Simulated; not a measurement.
# K4HgP2, PBEsol: a self-consistent calculation at fixed positions

Program: an electronic-structure code (development build), plane waves with its own PAW datasets. The cell is strained, with displaced atoms. It was generated, and needn't be a real material.

## Input

Lengths are in Å, energies in eV and positions fractional. Keys for the starting density, mixing and convergence are left out.

```yaml
crystal:
  lattice:
    - [2.687233, 4.832743, 0.046958]
    - [-2.78645, 4.890026, -0.022414]
    - [0.143073, -3.21845, 8.852854]
  atoms:
    - { symbol: K, position: [0.379124, 0.372647, 0.164561] }
    - { symbol: K, position: [0.581099, 0.619292, 0.822962] }
    - { symbol: Hg, position: [0.978377, 0.018822, 0.984416] }
    - { symbol: P, position: [0.074394, 0.107844, 0.275597] }
    - { symbol: P, position: [0.901513, 0.903311, 0.712285] }
    - { symbol: K, position: [0.199181, 0.194827, 0.608956] }
    - { symbol: K, position: [0.81082, 0.794862, 0.394479] }
kpoints:
  mp_grid: { grid: [4, 4, 2], shift: [0.5, 0.5, 0.0] }
magnetization:
  spin_polarized: false
scf:
  occupations: { method: fermi_dirac }
  lower_state_search: "off"
hamiltonian:
  pseudopotentials: { kind: paw }
  xc: pbesol
total_charge: 1
basis:
  ecutwfc: 420
```

## Result

- Free energy: -21218.8804 eV per cell, -3031.2686 eV per atom (its zero depends on the PAW datasets)
- Energy extrapolated to zero smearing: -21218.7921 eV per cell
- Valence electrons: 65
- k-points at the start of the run: 16
- Spin: not polarised

Electrons near each atom are the smooth valence density's integral over a sphere (radii in Å: K 1.40, Hg 1.40, P 1.39). The spheres may overlap, only waves up to 11 Å⁻¹ are summed, and the values aren't ionic charges.

| Atom | Electrons |
|---|---|
| K 1 | 7.82 |
| K 2 | 7.82 |
| Hg 3 | 18.63 |
| P 4 | 4.18 |
| P 5 | 4.32 |
| K 6 | 7.84 |
| K 7 | 7.86 |

Long-wave Fourier components of the smooth valence density, as its integral over the cell times exp(-iG·r), in electrons:

| h k l | d, Å | Re | Im |
|---|---|---|---|
| 0 0 1 | 8.859 | 11.9 | 2.21 |
| 1 1 -1 | 4.777 | 14.7 | -2.47 |
| 0 1 0 | 4.718 | 16.3 | -2.23 |
| 1 0 0 | 4.673 | 15.9 | 1.16 |
| 1 1 0 | 4.573 | 10.2 | 0.70 |
| 0 1 -1 | 4.552 | 11.1 | -4.20 |
| 0 0 2 | 4.429 | 5.05 | 1.96 |
| 1 0 -1 | 4.419 | 8.59 | 1.05 |
| 1 1 -2 | 3.913 | 4.70 | -3.20 |
| 1 0 1 | 3.897 | 3.62 | 1.05 |
| 0 1 1 | 3.861 | 3.28 | -0.95 |
| 0 1 -2 | 3.602 | 31.6 | -3.85 |
| 1 1 1 | 3.597 | 31.7 | 3.20 |
| 1 0 -2 | 3.490 | 31.2 | -0.45 |

This state isn't known to be the ground state.
